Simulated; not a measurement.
# SrTe, HSE06: a self-consistent calculation at fixed positions

Program: an electronic-structure code (development build), plane waves with its own PAW datasets. The cell is strained, with displaced atoms. It was generated, and needn't be a real material.

## Input

Lengths are in Å, energies in eV and positions fractional. Keys for the starting density, mixing and convergence are left out.

```yaml
crystal:
  lattice:
    - [0.150981, 3.349248, 3.169933]
    - [3.230176, 0.011943, 3.308971]
    - [3.193098, 3.451209, 0.04902]
  atoms:
    - { symbol: Sr, position: [0.095902, 0.048352, 0.023573] }
    - { symbol: Te, position: [0.489297, 0.54763, 0.478228] }
kpoints:
  mp_grid: { grid: [3, 3, 3], shift: [0, 0, 0] }
magnetization:
  spin_polarized: false
scf:
  occupations: { method: fermi_dirac }
hamiltonian:
  pseudopotentials: { kind: paw }
  xc: hse06
basis:
  ecutwfc: 420
```

## Result

The hybrid ran on the mesh above. Its free energy and density were then corrected to a 5×5×5 mesh, by adding the change that a PBE run showed between the two meshes.

- Free energy: -10534.2680 eV per cell, -5267.1340 eV per atom (its zero depends on the PAW datasets)
- Valence electrons: 26
- k-points at the start of the run: 14
- Spin: not polarised

Electrons near each atom are the smooth valence density's integral over a sphere (radii in Å: Sr 1.40, Te 1.40). The spheres may overlap, only waves up to 11 Å⁻¹ are summed, and the values aren't ionic charges.

| Atom | Electrons |
|---|---|
| Sr 1 | 8.11 |
| Te 2 | 14.35 |

Long-wave Fourier components of the smooth valence density, as its integral over the cell times exp(-iG·r), in electrons:

| h k l | d, Å | Re | Im |
|---|---|---|---|
| 1 1 1 | 3.831 | -8.48 | -4.08 |
| 0 1 0 | 3.809 | -5.29 | 1.60 |
| 0 0 1 | 3.741 | -5.43 | -2.40 |
| 1 0 0 | 3.592 | -6.30 | -3.92 |
| 1 0 1 | 3.392 | 14.1 | -1.46 |
| 1 1 0 | 3.210 | 12.8 | -6.21 |
| 0 1 1 | 3.131 | 14.1 | -3.68 |
| 0 1 -1 | 2.366 | 9.88 | -3.58 |
| 1 1 2 | 2.343 | 8.41 | -2.73 |
| 1 2 1 | 2.311 | 7.25 | -5.82 |
| 2 1 1 | 2.298 | 6.82 | -3.33 |
| 1 -1 0 | 2.260 | 9.37 | 1.58 |
| 1 0 -1 | 2.177 | 9.12 | -1.70 |
| 1 0 2 | 2.044 | -4.15 | -3.96 |

This state isn't known to be the ground state.
